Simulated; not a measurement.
# Rh2LuSi2, a composed functional: a self-consistent calculation at fixed positions

Program: an electronic-structure code (development build), plane waves with its own PAW datasets. The cell is strained, with displaced atoms. It was generated, and needn't be a real material.

## Input

Lengths are in Å, energies in eV and positions fractional. Keys for the starting density, mixing and convergence are left out.

```yaml
crystal:
  lattice:
    - [-0.044161, 4.13375, -0.036693]
    - [3.856873, -0.044161, -0.033326]
    - [1.947472, 2.090065, -4.750593]
  atoms:
    - { symbol: Rh, position: [0.763399, 0.232118, 0.490176], spin: 1.0 }
    - { symbol: Rh, position: [0.248611, 0.739373, 0.500586], spin: 1.0 }
    - { symbol: Lu, position: [0.006595, 0.997316, 0.995532] }
    - { symbol: Si, position: [0.402438, 0.368535, 0.238109] }
    - { symbol: Si, position: [0.62436, 0.636474, 0.72333] }
kpoints:
  mp_grid: { grid: [3, 3, 2], shift: [0, 0, 0] }
magnetization:
  spin_polarized: true
scf:
  occupations: { method: fermi_dirac }
hamiltonian:
  pseudopotentials: { kind: paw }
  xc:
    exchange: pbe
    correlation: pbe
    exx: { coeff: 0.225, omega: 0.328 }
basis:
  ecutwfc: 420
```

## Result

The hybrid ran on the mesh above. Its free energy and density were then corrected to a 5×5×4 mesh, by adding the change that a PBE run showed between the two meshes.

- Free energy: -28819.3101 eV per cell, -5763.8620 eV per atom (its zero depends on the PAW datasets)
- Valence electrons: 67
- k-points at the start of the run: 10
- Spin: collinear, with every site's spin moment under 0.01 μB

Electrons near each atom are the smooth valence density's integral over a sphere (radii in Å: Rh 1.40, Lu 1.40, Si 1.40). The spheres may overlap, only waves up to 11 Å⁻¹ are summed, and the values aren't ionic charges.

| Atom | Electrons |
|---|---|
| Rh 1 | 16.92 |
| Rh 2 | 16.89 |
| Lu 3 | 22.87 |
| Si 4 | 4.12 |
| Si 5 | 4.42 |

Long-wave Fourier components of the smooth valence density, as its integral over the cell times exp(-iG·r), in electrons:

| h k l | d, Å | Re | Im |
|---|---|---|---|
| 0 0 1 | 4.714 | -7.18 | -0.24 |
| 1 0 1 | 3.811 | 16.8 | -0.34 |
| 1 0 0 | 3.759 | 17.6 | -0.61 |
| 0 1 1 | 3.591 | 15.1 | 0.43 |
| 0 1 0 | 3.547 | 17.2 | 0.40 |
| 1 -1 0 | 2.851 | -1.96 | 1.54 |
| 1 1 1 | 2.788 | -2.01 | -1.55 |
| 1 0 2 | 2.525 | 15.9 | 0.37 |
| 1 0 -1 | 2.479 | 14.4 | -1.10 |
| 0 1 2 | 2.458 | 17.2 | 1.48 |
| 1 -1 -1 | 2.440 | 32.1 | -4.03 |
| 1 -1 1 | 2.440 | 32.1 | -2.19 |
| 1 1 2 | 2.427 | 31.9 | 2.37 |
| 0 1 -1 | 2.415 | 15.6 | -0.26 |

This state isn't known to be the ground state.
